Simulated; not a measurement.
# CZr, PBE: a self-consistent calculation at fixed positions

Program: an electronic-structure code (development build), plane waves with its own PAW datasets. The cell is strained, with displaced atoms. It was generated, and needn't be a real material.

## Input

Lengths are in Å, energies in eV and positions fractional. Keys for the starting density, mixing and convergence are left out.

```yaml
crystal:
  lattice:
    - [0.012661, 2.354988, 2.355682]
    - [2.372303, 0.007306, 2.361036]
    - [2.375303, 2.363342, 0.004307]
  atoms:
    - { symbol: C, position: [0.000507, 0.005391, 0.998981] }
    - { symbol: Zr, position: [0.489366, 0.495425, 0.494734] }
kpoints:
  mp_grid: { grid: [7, 7, 7], shift: [0.0, 0.5, 0.5] }
magnetization:
  spin_polarized: false
scf:
  occupations: { method: fermi_dirac }
  lower_state_search: "off"
hamiltonian:
  pseudopotentials: { kind: paw }
  xc: pbe
basis:
  ecutwfc: 420
```

## Result

- Free energy: -4436.4868 eV per cell, -2218.2434 eV per atom (its zero depends on the PAW datasets)
- Energy extrapolated to zero smearing: -4436.4832 eV per cell
- Valence electrons: 16
- k-points at the start of the run: 172
- Spin: not polarised

Electrons near each atom are the smooth valence density's integral over a sphere (radii in Å: C 1.06, Zr 1.40). The spheres may overlap, only waves up to 11 Å⁻¹ are summed, and the values aren't ionic charges.

| Atom | Electrons |
|---|---|
| C 1 | 3.81 |
| Zr 2 | 10.24 |

Long-wave Fourier components of the smooth valence density, as its integral over the cell times exp(-iG·r), in electrons:

| h k l | d, Å | Re | Im |
|---|---|---|---|
| 1 1 1 | 2.734 | -3.05 | -0.75 |
| 0 0 1 | 2.728 | -3.09 | -0.16 |
| 0 1 0 | 2.723 | -3.08 | -0.23 |
| 1 0 0 | 2.715 | -3.06 | -0.36 |
| 0 1 1 | 2.367 | 6.02 | 0.21 |
| 1 1 0 | 2.356 | 5.95 | 0.33 |
| 1 0 1 | 2.356 | 5.95 | 0.42 |
| 1 1 2 | 1.675 | 2.70 | 0.31 |
| 1 2 1 | 1.673 | 2.69 | 0.27 |
| 1 0 -1 | 1.667 | 2.68 | 0.06 |
| 0 1 -1 | 1.666 | 2.67 | -0.04 |
| 2 1 1 | 1.665 | 2.63 | 0.36 |
| 1 -1 0 | 1.664 | 2.66 | 0.10 |
| 1 2 2 | 1.431 | -0.86 | -0.25 |

This state isn't known to be the ground state.
